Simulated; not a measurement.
# Se4Nb2Na2, PBE: a self-consistent calculation at fixed positions

Program: an electronic-structure code (development build), plane waves with its own PAW datasets. The cell is disordered. It was generated, and needn't be a real material.

## Input

Lengths are in Å, energies in eV and positions fractional. Keys for the starting density, mixing and convergence are left out.

```yaml
crystal:
  lattice:
    - [5.086777, 1.173194, -0.357189]
    - [-0.832841, 5.468273, 0.504522]
    - [-0.847005, 0.610409, 6.174875]
  atoms:
    - { symbol: Se, position: [0.706323, 0.329665, 0.046992] }
    - { symbol: Se, position: [0.230294, 0.486946, 0.000973] }
    - { symbol: Se, position: [0.841146, 0.743512, 0.245597] }
    - { symbol: Se, position: [0.001804, 0.35137, 0.661331] }
    - { symbol: Nb, position: [0.820201, 0.821637, 0.724886] }
    - { symbol: Nb, position: [0.433135, 0.560188, 0.444526] }
    - { symbol: Na, position: [0.371878, 0.973115, 0.949258] }
    - { symbol: Na, position: [0.168773, 0.100191, 0.354162] }
kpoints:
  mp_grid: { grid: [4, 4, 3], shift: [0.0, 0.0, 0.0] }
magnetization:
  spin_polarized: false
scf:
  occupations: { method: fermi_dirac }
  lower_state_search: "off"
hamiltonian:
  pseudopotentials: { kind: paw }
  xc: pbe
basis:
  ecutwfc: 420
```

## Result

- Free energy: -33951.0396 eV per cell, -4243.8799 eV per atom (its zero depends on the PAW datasets)
- Energy extrapolated to zero smearing: -33950.9193 eV per cell
- Valence electrons: 108
- k-points at the start of the run: 26
- Spin: not polarised

Electrons near each atom are the smooth valence density's integral over a sphere (radii in Å: Se 1.40, Nb 1.40, Na 1.40). The spheres may overlap, only waves up to 11 Å⁻¹ are summed, and the values aren't ionic charges.

| Atom | Electrons |
|---|---|
| Se 1 | 14.91 |
| Se 2 | 15.10 |
| Se 3 | 14.94 |
| Se 4 | 15.04 |
| Nb 5 | 11.01 |
| Nb 6 | 10.99 |
| Na 7 | 8.42 |
| Na 8 | 8.43 |

Long-wave Fourier components of the smooth valence density, as its integral over the cell times exp(-iG·r), in electrons:

| h k l | d, Å | Re | Im |
|---|---|---|---|
| 0 0 1 | 6.010 | 11.8 | -3.39 |
| 0 1 0 | 5.403 | -20.4 | -0.86 |
| 1 0 0 | 5.119 | 12.6 | 3.56 |
| 0 1 1 | 4.552 | 3.54 | -6.64 |
| 1 0 -1 | 4.339 | -10.1 | -6.63 |
| 1 1 0 | 3.937 | -10.6 | -0.56 |
| 0 1 -1 | 3.637 | -11.6 | -5.78 |
| 1 0 1 | 3.568 | -6.21 | 6.45 |
| 1 -1 0 | 3.529 | 7.82 | 5.00 |
| 1 -1 -1 | 3.501 | -3.95 | 5.29 |
| 1 1 1 | 3.310 | 6.29 | 4.56 |
| 1 1 -1 | 3.276 | -1.35 | 18.3 |
| 0 0 2 | 3.005 | 6.61 | -3.94 |
| 0 1 2 | 2.915 | -23.9 | -4.38 |

This state isn't known to be the ground state.
